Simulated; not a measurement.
# AuF5Cu, CAM-B3LYP: a self-consistent calculation at fixed positions

Program: an electronic-structure code (development build), plane waves with its own PAW datasets. The cell is strained, with displaced atoms. It was generated, and needn't be a real material.

## Input

Lengths are in Å, energies in eV and positions fractional. Keys for the starting density, mixing and convergence are left out.

```yaml
crystal:
  lattice:
    - [5.495542, 0.013833, -0.014563]
    - [0.044356, 4.995033, 0.000223]
    - [-0.57304, -1.122059, 3.468018]
  atoms:
    - { symbol: Au, position: [0.011669, 0.971285, 0.964909] }
    - { symbol: F, position: [0.148713, 0.258642, 0.813158] }
    - { symbol: F, position: [0.867984, 0.723977, 0.210975] }
    - { symbol: F, position: [0.479923, 0.501505, 0.495397] }
    - { symbol: F, position: [0.700586, 0.139795, 0.90527] }
    - { symbol: F, position: [0.318634, 0.86596, 0.133846] }
    - { symbol: Cu, position: [0.484129, 0.491668, 0.028428] }
kpoints:
  mp_grid: { grid: [2, 3, 4], shift: [0, 0, 0] }
magnetization:
  spin_polarized: false
scf:
  occupations: { method: methfessel_paxton, width: 0.0569 }
hamiltonian:
  pseudopotentials: { kind: paw }
  xc: cam_b3lyp
basis:
  ecutwfc: 420
```

## Result

The hybrid ran on the mesh above. Its free energy and density were then corrected to a 4×4×5 mesh, by adding the change that a BLYP run showed between the two meshes.

- Free energy: -23860.7591 eV per cell, -3408.6799 eV per atom (its zero depends on the PAW datasets)
- Valence electrons: 73
- k-points at the start of the run: 14
- Spin: not polarised

Electrons near each atom are the smooth valence density's integral over a sphere (radii in Å: Au 1.40, F 0.96, Cu 1.40). The spheres may overlap, only waves up to 11 Å⁻¹ are summed, and the values aren't ionic charges.

| Atom | Electrons |
|---|---|
| Au 1 | 18.39 |
| F 2 | 6.76 |
| F 3 | 6.71 |
| F 4 | 6.78 |
| F 5 | 6.76 |
| F 6 | 6.81 |
| Cu 7 | 19.03 |

Long-wave Fourier components of the smooth valence density, as its integral over the cell times exp(-iG·r), in electrons:

| h k l | d, Å | Re | Im |
|---|---|---|---|
| 1 0 0 | 5.422 | -4.11 | -3.78 |
| 0 1 0 | 4.753 | -1.18 | 1.66 |
| 1 -1 0 | 3.646 | 31.1 | -2.19 |
| 1 1 0 | 3.506 | 29.3 | 3.94 |
| 0 0 1 | 3.467 | 33.8 | -1.47 |
| 0 1 -1 | 3.330 | -7.60 | -5.64 |
| 1 0 -1 | 3.164 | 0.75 | -6.81 |
| 1 1 -1 | 3.017 | 21.3 | 2.67 |
| 1 0 1 | 2.726 | 2.29 | 3.85 |
| 2 0 0 | 2.711 | 19.4 | 3.58 |
| 1 -1 1 | 2.688 | 4.93 | -0.57 |
| 0 1 1 | 2.463 | 18.5 | 3.85 |
| 2 -1 0 | 2.396 | 1.06 | -7.66 |
| 0 2 0 | 2.376 | 15.4 | 3.50 |

This state isn't known to be the ground state.
